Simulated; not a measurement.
# B4Er2C4, a composed functional +U: a self-consistent calculation at fixed positions

Program: an electronic-structure code (development build), plane waves with its own PAW datasets. The cell matches entry 1526169 of the Crystallography Open Database, at 0.986 times its volume per atom.

## Input

Lengths are in Å, energies in eV and positions fractional. Keys for the starting density, mixing and convergence are left out.

```yaml
crystal:
  lattice:
    - [5.30764048, 0.0, 0.0]
    - [0.0, 5.30764048, 0.0]
    - [0.0, 0.0, 3.48989131]
  atoms:
    - { symbol: B, position: [0.3624, 0.8624, 0.5] }
    - { symbol: B, position: [0.1376, 0.3624, 0.5] }
    - { symbol: B, position: [0.6376, 0.1376, 0.5] }
    - { symbol: B, position: [0.8624, 0.6376, 0.5] }
    - { symbol: Er, position: [0.0, 0.0, 0.0] }
    - { symbol: Er, position: [0.5, 0.5, 0.0] }
    - { symbol: C, position: [0.1619, 0.6619, 0.5] }
    - { symbol: C, position: [0.3381, 0.1619, 0.5] }
    - { symbol: C, position: [0.8381, 0.3381, 0.5] }
    - { symbol: C, position: [0.6619, 0.8381, 0.5] }
kpoints:
  mp_grid: { grid: [4, 4, 5], shift: [0.0, 0.0, 0.5] }
magnetization:
  spin_polarized: false
scf:
  occupations: { method: fermi_dirac }
hamiltonian:
  pseudopotentials: { kind: paw }
  xc: { exchange: rpbe, correlation: none }
  hubbard:
    projectors: all-electron-ortho-atomic
    sites: [{ species: Er, l: f, u: 3.14, j: 0.53 }]
basis:
  ecutwfc: 420
```

## Result

- Free energy: -25572.0756 eV per cell, -2557.2076 eV per atom (its zero depends on the PAW datasets)
- Energy extrapolated to zero smearing: -25571.9557 eV per cell
- Valence electrons: 72
- k-points at the start of the run: 18
- Spin: not polarised

Electrons near each atom are the smooth valence density's integral over a sphere (radii in Å: B 1.15, Er 1.40, C 1.06). The spheres may overlap, only waves up to 11 Å⁻¹ are summed, and the values aren't ionic charges.

| Atom | Electrons |
|---|---|
| B 1 | 3.91 |
| B 2 | 3.91 |
| B 3 | 3.91 |
| B 4 | 3.91 |
| Er 5 | 20.17 |
| Er 6 | 20.17 |
| C 7 | 4.41 |
| C 8 | 4.41 |
| C 9 | 4.41 |
| C 10 | 4.41 |

Eigenvalues of the Hubbard occupation matrices (for one spin):

- Er 5 4f: 0.06 0.92 0.94 0.94 0.98 1.00 1.00
- Er 6 4f: 0.06 0.92 0.94 0.94 0.98 1.00 1.00

Long-wave Fourier components of the smooth valence density, as its integral over the cell times exp(-iG·r), in electrons:

| h k l | d, Å | Re | Im |
|---|---|---|---|
| 1 1 0 | 3.753 | 26.7 | 0.00 |
| 1 -1 0 | 3.753 | 26.7 | 0.00 |
| 0 0 1 | 3.490 | 13.9 | 0.00 |
| 0 2 0 | 2.654 | 21.9 | 0.00 |
| 2 0 0 | 2.654 | 21.9 | 0.00 |
| 1 1 1 | 2.556 | 30.0 | 0.00 |
| 1 1 -1 | 2.556 | 30.0 | 0.00 |
| 1 -1 1 | 2.556 | 30.0 | 0.00 |
| 1 -1 -1 | 2.556 | 30.0 | 0.00 |
| 1 2 0 | 2.374 | -2.90 | 0.00 |
| 1 -2 0 | 2.374 | 2.90 | 0.00 |
| 2 1 0 | 2.374 | 2.90 | 0.00 |
| 2 -1 0 | 2.374 | -2.90 | 0.00 |
| 0 2 1 | 2.112 | 25.0 | 0.00 |

This state isn't known to be the ground state.
